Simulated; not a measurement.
# F6MnCs2K, PBE: a self-consistent calculation at fixed positions

Program: an electronic-structure code (development build), plane waves with its own PAW datasets. The cell is a crystal's, with a point defect. It was generated, and needn't be a real material.

## Input

Lengths are in Å, energies in eV and positions fractional. Keys for the starting density, mixing and convergence are left out.

```yaml
crystal:
  lattice:
    - [0.10145, 6.061961, 0.03554]
    - [6.247776, 0.10145, -0.042812]
    - [3.205995, 3.055654, -4.432214]
  atoms:
    - { symbol: F, position: [0.23116, 0.204996, 0.568594] }
    - { symbol: F, position: [0.780519, 0.789173, 0.457259] }
    - { symbol: F, position: [0.216228, 0.194459, 0.010199] }
    - { symbol: F, position: [0.200973, 0.778074, 0.023568] }
    - { symbol: Mn, position: [0.795219, 0.798541, 0.998193], spin: 4.5 }
    - { symbol: F, position: [0.787178, 0.236448, 0.990024] }
    - { symbol: Cs, position: [0.271176, 0.756956, 0.499392] }
    - { symbol: Cs, position: [0.746887, 0.235734, 0.492865] }
    - { symbol: F, position: [0.024813, 0.004264, 0.008271] }
    - { symbol: K, position: [0.494143, 0.470205, 0.01736] }
kpoints:
  mp_grid: { grid: [4, 4, 4], shift: [0.0, 0.0, 0.0] }
magnetization:
  spin_polarized: true
scf:
  occupations: { method: fermi_dirac, width: 0.0387 }
hamiltonian:
  pseudopotentials: { kind: paw }
  xc: pbe
basis:
  ecutwfc: 420
```

## Result

- Free energy: -21622.3740 eV per cell, -2162.2374 eV per atom (its zero depends on the PAW datasets)
- Energy extrapolated to zero smearing: -21622.3667 eV per cell
- Valence electrons: 84
- k-points at the start of the run: 36
- Spin: collinear
- Total spin moment of the cell: about 3.9 μB

Electrons near each atom are the smooth valence density's integral over a sphere (radii in Å: F 0.96, Mn 1.40, Cs 1.40, K 1.40). The spheres may overlap, only waves up to 11 Å⁻¹ are summed, and the values aren't ionic charges. The spin moments are the program's own, from other spheres that don't overlap.

| Atom | Electrons | Spin moment, μB |
|---|---|---|
| F 1 | 6.68 | 0.03 |
| F 2 | 6.67 | 0.01 |
| F 3 | 6.64 | -0.19 |
| F 4 | 6.62 | -0.27 |
| Mn 5 | 13.87 | 3.75 |
| F 6 | 6.65 | -0.12 |
| Cs 7 | 6.71 | 0.03 |
| Cs 8 | 6.71 | 0.03 |
| F 9 | 6.59 | -0.50 |
| K 10 | 8.05 | 0.00 |

Long-wave Fourier components of the smooth valence density, as its integral over the cell times exp(-iG·r), in electrons:

| h k l | d, Å | Re | Im |
|---|---|---|---|
| 0 1 1 | 5.138 | 7.92 | 4.31 |
| 0 1 0 | 5.070 | 11.3 | 4.36 |
| 1 0 0 | 5.029 | 8.76 | 4.68 |
| 1 0 1 | 4.973 | 9.30 | 4.59 |
| 0 0 1 | 4.428 | 21.3 | -1.11 |
| 1 1 1 | 4.422 | 12.1 | 1.17 |
| 1 -1 0 | 4.278 | 21.8 | -3.17 |
| 1 1 2 | 3.131 | 3.20 | 2.86 |
| 1 1 0 | 3.127 | 4.00 | 2.95 |
| 0 2 1 | 3.122 | 4.31 | 4.75 |
| 1 -1 -1 | 3.105 | 12.3 | -3.07 |
| 1 -1 1 | 3.049 | 11.6 | -2.41 |
| 2 0 1 | 3.030 | 3.08 | -1.04 |
| 1 2 2 | 2.687 | -7.46 | -5.12 |

This state isn't known to be the ground state.
